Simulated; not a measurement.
# Tl6Y2, a composed functional: a self-consistent calculation at fixed positions

Program: an electronic-structure code (development build), plane waves with its own PAW datasets. The cell is strained, with displaced atoms. It was generated, and needn't be a real material.

## Input

Lengths are in Å, energies in eV and positions fractional. Keys for the starting density, mixing and convergence are left out.

```yaml
crystal:
  lattice:
    - [9.396879, -0.071634, -0.062748]
    - [-0.035817, 4.750251, -0.059177]
    - [-0.031374, -0.059177, 4.661538]
  atoms:
    - { symbol: Tl, position: [0.992003, 0.531069, 0.56709] }
    - { symbol: Tl, position: [0.506812, 0.463742, 0.508608] }
    - { symbol: Tl, position: [0.256263, 0.940977, 0.485543] }
    - { symbol: Tl, position: [0.739716, 0.01691, 0.532557] }
    - { symbol: Tl, position: [0.259163, 0.450509, 0.041071] }
    - { symbol: Tl, position: [0.745863, 0.510992, 0.999868] }
    - { symbol: "Y", position: [0.987823, 0.018437, 0.02832] }
    - { symbol: "Y", position: [0.525754, 0.007745, 0.026665] }
kpoints:
  mp_grid: { grid: [1, 3, 3], shift: [0, 0, 0] }
magnetization:
  spin_polarized: false
scf:
  occupations: { method: gaussian, width: 0.044 }
hamiltonian:
  pseudopotentials: { kind: paw }
  xc: { preset: r2scan0, exx: 0.368 }
basis:
  ecutwfc: 500
```

## Result

The hybrid ran on the mesh above. Its free energy and density were then corrected to a 2×4×4 mesh, by adding the change that an r2SCAN run showed between the two meshes.

- Free energy: -76448.3656 eV per cell, -9556.0457 eV per atom (its zero depends on the PAW datasets)
- Valence electrons: 100
- k-points at the start of the run: 5
- Spin: not polarised

Electrons near each atom are the smooth valence density's integral over a sphere (radii in Å: Tl 1.40, Y 1.40). The spheres may overlap, only waves up to 11 Å⁻¹ are summed, and the values aren't ionic charges.

| Atom | Electrons |
|---|---|
| Tl 1 | 11.36 |
| Tl 2 | 11.39 |
| Tl 3 | 11.33 |
| Tl 4 | 11.44 |
| Tl 5 | 11.33 |
| Tl 6 | 11.41 |
| Y 7 | 8.71 |
| Y 8 | 8.78 |

Long-wave Fourier components of the smooth valence density, as its integral over the cell times exp(-iG·r), in electrons:

| h k l | d, Å | Re | Im |
|---|---|---|---|
| 1 0 0 | 9.395 | -2.17 | 3.53 |
| 0 1 0 | 4.749 | -4.12 | -1.41 |
| 2 0 0 | 4.698 | -4.73 | -1.01 |
| 0 0 1 | 4.660 | -3.69 | 0.51 |
| 1 -1 0 | 4.265 | -1.22 | -2.46 |
| 1 1 0 | 4.212 | 0.73 | 4.53 |
| 1 0 -1 | 4.198 | 5.98 | -1.87 |
| 1 0 1 | 4.152 | -3.91 | 4.58 |
| 0 1 -1 | 3.369 | -3.01 | -1.63 |
| 2 -1 0 | 3.366 | -3.57 | -0.61 |
| 2 0 -1 | 3.331 | -3.87 | -2.93 |
| 2 1 0 | 3.314 | -4.21 | -3.28 |
| 2 0 1 | 3.286 | -3.74 | 2.56 |
| 0 1 1 | 3.285 | -4.75 | -6.88 |

This state isn't known to be the ground state.
